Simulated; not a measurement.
# LuRb2Cl6, PBE with spin-orbit coupling: a self-consistent calculation at fixed positions

Program: an electronic-structure code (development build), plane waves with its own PAW datasets. The cell is a known structure type with other elements put in, then strained and with its atoms displaced. It was generated, and needn't be a real material.

## Input

Lengths are in Å, energies in eV and positions fractional. Keys for the starting density, mixing and convergence are left out.

```yaml
crystal:
  lattice:
    - [-0.004272, 4.970809, 4.959789]
    - [4.968696, -0.017657, 4.973175]
    - [4.976645, 4.992144, -0.025606]
  atoms:
    - { symbol: Lu, position: [0.00223, 0.993351, 0.024587] }
    - { symbol: Rb, position: [0.240266, 0.25279, 0.232199] }
    - { symbol: Rb, position: [0.724605, 0.76495, 0.754995] }
    - { symbol: Cl, position: [0.738477, 0.227837, 0.257187] }
    - { symbol: Cl, position: [0.276283, 0.760071, 0.234156] }
    - { symbol: Cl, position: [0.276202, 0.723159, 0.75133] }
    - { symbol: Cl, position: [0.784854, 0.213393, 0.757963] }
    - { symbol: Cl, position: [0.263665, 0.227788, 0.750386] }
    - { symbol: Cl, position: [0.784888, 0.71492, 0.234951] }
kpoints:
  mp_grid: { grid: [3, 3, 3], shift: [0.0, 0.0, 0.5] }
magnetization:
  noncollinear: true
  spin_orbit: true
scf:
  occupations: { method: gaussian, width: 0.0256 }
hamiltonian:
  pseudopotentials: { kind: paw_fr }
  xc: pbe
basis:
  ecutwfc: 420
```

## Result

- Free energy: -27777.8638 eV per cell, -3086.4293 eV per atom (its zero depends on the PAW datasets)
- Energy extrapolated to zero smearing: -27777.8598 eV per cell
- Valence electrons: 85
- k-points at the start of the run: 14
- Spin: spinor wavefunctions, with every site's spin moment under 0.01 μB

Electrons near each atom are the smooth valence density's integral over a sphere (radii in Å: Lu 1.40, Rb 1.40, Cl 1.28). The spheres may overlap, only waves up to 11 Å⁻¹ are summed, and the values aren't ionic charges.

| Atom | Electrons |
|---|---|
| Lu 1 | 23.23 |
| Rb 2 | 7.45 |
| Rb 3 | 7.45 |
| Cl 4 | 6.30 |
| Cl 5 | 6.25 |
| Cl 6 | 6.13 |
| Cl 7 | 6.24 |
| Cl 8 | 6.22 |
| Cl 9 | 6.22 |

Long-wave Fourier components of the smooth valence density, as its integral over the cell times exp(-iG·r), in electrons:

| h k l | d, Å | Re | Im |
|---|---|---|---|
| 0 0 1 | 5.773 | 23.9 | -3.30 |
| 0 1 0 | 5.761 | 23.6 | 0.93 |
| 1 0 0 | 5.740 | 21.0 | -0.50 |
| 1 1 1 | 5.734 | 21.1 | -2.75 |
| 1 0 1 | 4.990 | 19.2 | -5.66 |
| 1 1 0 | 4.979 | 19.1 | -0.43 |
| 0 1 1 | 4.975 | 18.9 | 0.07 |
| 0 1 -1 | 3.539 | 19.9 | 2.60 |
| 1 1 2 | 3.524 | 19.2 | -2.82 |
| 1 0 -1 | 3.524 | 19.9 | 3.34 |
| 1 -1 0 | 3.522 | 20.0 | 1.84 |
| 1 2 1 | 3.515 | 20.3 | -5.37 |
| 2 1 1 | 3.511 | 19.8 | 2.73 |
| 1 0 2 | 3.015 | 15.1 | -5.55 |

A later search on this cell and these settings reached a state 2.2 meV per atom lower, so the state above isn't the ground state.
